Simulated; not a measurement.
# Sb4Pt3, HSE06: a self-consistent calculation at fixed positions

Program: an electronic-structure code (development build), plane waves with its own PAW datasets. The cell is a known structure type with other elements put in, then strained and with its atoms displaced. It was generated, and needn't be a real material.

## Input

Lengths are in Å, energies in eV and positions fractional. Keys for the starting density, mixing and convergence are left out.

```yaml
crystal:
  lattice:
    - [1.924467, 3.364286, -0.016249]
    - [-2.028881, 3.424569, -0.091774]
    - [0.272541, -2.459269, 12.208133]
  atoms:
    - { symbol: Sb, position: [0.103018, 0.226087, 0.445818] }
    - { symbol: Sb, position: [0.810295, 0.850953, 0.548565] }
    - { symbol: Sb, position: [0.249314, 0.276954, 0.853554] }
    - { symbol: Sb, position: [0.679962, 0.772319, 0.159166] }
    - { symbol: Pt, position: [0.944373, 0.052028, 0.996603] }
    - { symbol: Pt, position: [0.43693, 0.402114, 0.27805] }
    - { symbol: Pt, position: [0.634466, 0.540833, 0.723951] }
kpoints:
  mp_grid: { grid: [3, 3, 1], shift: [0, 0, 0] }
magnetization:
  spin_polarized: false
scf:
  occupations: { method: fermi_dirac }
hamiltonian:
  pseudopotentials: { kind: paw }
  xc: hse06
basis:
  ecutwfc: 420
```

## Result

The hybrid ran on the mesh above. Its free energy and density were then corrected to a 5×5×2 mesh, by adding the change that a PBE run showed between the two meshes.

- Free energy: -63528.4551 eV per cell, -9075.4936 eV per atom (its zero depends on the PAW datasets)
- Valence electrons: 114
- k-points at the start of the run: 5
- Spin: not polarised

Electrons near each atom are the smooth valence density's integral over a sphere (radii in Å: Sb 1.40, Pt 1.40). The spheres may overlap, only waves up to 11 Å⁻¹ are summed, and the values aren't ionic charges.

| Atom | Electrons |
|---|---|
| Sb 1 | 13.42 |
| Sb 2 | 13.41 |
| Sb 3 | 13.03 |
| Sb 4 | 13.05 |
| Pt 5 | 16.87 |
| Pt 6 | 17.04 |
| Pt 7 | 16.95 |

Long-wave Fourier components of the smooth valence density, as its integral over the cell times exp(-iG·r), in electrons:

| h k l | d, Å | Re | Im |
|---|---|---|---|
| 0 0 1 | 12.161 | 0.75 | -0.72 |
| 0 0 2 | 6.080 | -2.32 | 2.47 |
| 0 0 3 | 4.054 | -6.27 | 2.46 |
| 0 1 -1 | 3.429 | 7.72 | 0.62 |
| 0 1 0 | 3.427 | -3.15 | -9.67 |
| 1 1 -1 | 3.387 | -3.15 | 0.31 |
| 1 0 0 | 3.361 | -0.48 | 10.8 |
| 1 1 0 | 3.316 | -4.62 | -1.80 |
| 1 0 -1 | 3.304 | 4.71 | -5.97 |
| 1 1 -2 | 3.212 | 0.44 | 1.45 |
| 0 1 -2 | 3.186 | 5.14 | 1.55 |
| 0 1 1 | 3.182 | 7.62 | -4.64 |
| 1 0 1 | 3.179 | -1.61 | 4.31 |
| 0 0 4 | 3.040 | 19.8 | 3.07 |

This state isn't known to be the ground state.
